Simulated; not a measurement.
# Te2Sm2, PBE: a self-consistent calculation at fixed positions

Program: an electronic-structure code (development build), plane waves with its own PAW datasets. The cell is a known structure type with other elements put in, at an estimated volume, with no exact symmetry. It was generated, and needn't be a real material.

## Input

Lengths are in Å, energies in eV and positions fractional. Keys for the starting density, mixing and convergence are left out.

```yaml
crystal:
  lattice:
    - [-0.071248, 6.563788, 6.636018]
    - [3.362684, -0.033305, 3.31569]
    - [3.365247, 3.282138, -0.035869]
  atoms:
    - { symbol: Te, position: [0.235249, 0.433051, 0.593314] }
    - { symbol: Sm, position: [0.036781, 0.963445, 0.944674], spin: 4.37, spin_axis: [0.0, 0.0, 1.0] }
    - { symbol: Te, position: [0.735249, 0.433051, 0.593314] }
    - { symbol: Sm, position: [0.536781, 0.963445, 0.944674], spin: 4.37, spin_axis: [0.86603, 0.0, -0.5] }
kpoints:
  mp_grid: { grid: [3, 5, 5], shift: [0.5, 0.5, 0.5] }
magnetization:
  noncollinear: true
  spin_orbit: false
scf:
  occupations: { method: fermi_dirac }
hamiltonian:
  pseudopotentials: { kind: paw }
  xc: pbe
basis:
  ecutwfc: 420
```

## Result

The moments were held by a constraint that the input above leaves out: spin_locking {"lock_directions": true}.

- Free energy: -30454.7375 eV per cell, -7613.6844 eV per atom (its zero depends on the PAW datasets)
- Energy extrapolated to zero smearing: -30454.4877 eV per cell
- Valence electrons: 64
- k-points at the start of the run: 38
- Spin: spinor wavefunctions
- Total spin moment of the cell: about (5.2, 0.0, 3.0) μB

Electrons near each atom are the smooth valence density's integral over a sphere (radii in Å: Te 1.40, Sm 1.40). The spheres may overlap, only waves up to 11 Å⁻¹ are summed, and the values aren't ionic charges. The spin moments are the program's own, under a smooth weight round each atom that overlaps its neighbours', so an atom can show some of a neighbour's spin and they needn't add up to the total.

| Atom | Electrons | Spin moment (x, y, z), μB |
|---|---|---|
| Te 1 | 14.25 | -0.01, 0.00, -0.01 |
| Sm 2 | 13.78 | 0.00, 0.00, 5.46 |
| Te 3 | 14.25 | -0.01, 0.00, 0.00 |
| Sm 4 | 13.78 | 4.72, 0.00, -2.73 |

Long-wave Fourier components of the smooth valence density, as the integral over the cell of the density times exp(-iG·r), in electrons:

| h k l | d, Å | Re | Im |
|---|---|---|---|
| 0 0 1 | 3.869 | 1.16 | 20.1 |
| 2 0 0 | 3.868 | -3.30 | -13.9 |
| 0 1 0 | 3.866 | -0.01 | -4.48 |
| 2 1 1 | 3.814 | -1.56 | 2.00 |
| 0 1 1 | 3.381 | 36.9 | 7.20 |
| 2 1 0 | 3.334 | 35.6 | 7.29 |
| 2 0 1 | 3.298 | 37.8 | -10.2 |
| 2 0 -1 | 2.388 | 20.1 | 0.36 |
| 2 -1 0 | 2.373 | 24.8 | -12.1 |
| 2 2 1 | 2.361 | 25.9 | 10.8 |
| 0 1 -1 | 2.357 | 21.2 | 10.8 |
| 2 1 2 | 2.349 | 24.4 | -1.80 |
| 4 1 1 | 2.333 | 26.6 | -1.59 |
| 2 -1 -1 | 2.042 | -5.84 | -13.7 |

An open f shell has many self-consistent states, and a run often ends in a higher one.
